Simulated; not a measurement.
# Te5Zr6, BLYP: a self-consistent calculation at fixed positions

Program: an electronic-structure code (development build), plane waves with its own PAW datasets. The system is an isolated atom, molecule or cluster in a periodic box.

## Input

Lengths are in Å, energies in eV and positions fractional. Keys for the starting density, mixing and convergence are left out.

```yaml
crystal:
  lattice:
    - [13.760419, 0.0, 0.0]
    - [0.0, 15.806552, 0.0]
    - [0.0, 0.0, 14.039591]
  atoms:
    - { symbol: Te, position: [0.493705308, 0.503837646, 0.505231273] }
    - { symbol: Zr, position: [0.377711482, 0.374505502, 0.573910556] }
    - { symbol: Zr, position: [0.50560196, 0.586541961, 0.345365751] }
    - { symbol: Zr, position: [0.512372399, 0.548066843, 0.686389363] }
    - { symbol: Zr, position: [0.680026813, 0.535270934, 0.541457747] }
    - { symbol: Te, position: [0.360061628, 0.326950916, 0.388122383] }
    - { symbol: Te, position: [0.537029505, 0.278553159, 0.582954444] }
    - { symbol: Zr, position: [0.333645295, 0.599136815, 0.489903647] }
    - { symbol: Zr, position: [0.548703578, 0.359798542, 0.415594125] }
    - { symbol: Te, position: [0.451566664, 0.721446841, 0.430076603] }
    - { symbol: Te, position: [0.319973187, 0.547915149, 0.313610637] }
kpoints:
  mp_grid: { grid: [1, 1, 1], shift: [0.0, 0.0, 0.0] }
magnetization:
  spin_polarized: false
scf:
  occupations: { method: fermi_dirac }
  lower_state_search: "off"
hamiltonian:
  pseudopotentials: { kind: paw }
  xc: blyp
basis:
  ecutwfc: 420
```

## Result

- Free energy: -60155.7883 eV per cell, -5468.7080 eV per atom (its zero depends on the PAW datasets)
- Energy extrapolated to zero smearing: -60155.5012 eV per cell
- Valence electrons: 152
- k-points at the start of the run: 1
- Spin: not polarised

Electrons near each atom are the smooth valence density's integral over a sphere (radii in Å: Te 1.40, Zr 1.40). The spheres may overlap, only waves up to 11 Å⁻¹ are summed, and the values aren't ionic charges.

| Atom | Electrons |
|---|---|
| Te 1 | 14.68 |
| Zr 2 | 10.11 |
| Zr 3 | 10.29 |
| Zr 4 | 9.97 |
| Zr 5 | 9.96 |
| Te 6 | 14.25 |
| Te 7 | 14.25 |
| Zr 8 | 10.22 |
| Zr 9 | 10.15 |
| Te 10 | 14.31 |
| Te 11 | 14.30 |

Long-wave Fourier components of the smooth valence density, as its integral over the cell times exp(-iG·r), in electrons:

| h k l | d, Å | Re | Im |
|---|---|---|---|
| 0 1 0 | 15.807 | -101 | -7.32 |
| 0 0 1 | 14.040 | -115 | -20.2 |
| 1 0 0 | 13.760 | -115 | -30.6 |
| 0 1 1 | 10.497 | 83.3 | 21.9 |
| 0 1 -1 | 10.497 | 63.3 | -4.60 |
| 1 1 0 | 10.379 | 74.4 | 26.7 |
| 1 -1 0 | 10.379 | 71.0 | 12.5 |
| 1 0 1 | 9.827 | 65.2 | 29.3 |
| 1 0 -1 | 9.827 | 111 | 8.91 |
| 1 1 1 | 8.346 | -48.1 | -26.0 |
| 1 1 -1 | 8.346 | -61.1 | -11.2 |
| 1 -1 1 | 8.346 | -26.9 | -6.49 |
| 1 -1 -1 | 8.346 | -77.5 | 1.63 |
| 0 2 0 | 7.903 | 15.6 | -5.71 |

This state isn't known to be the ground state.
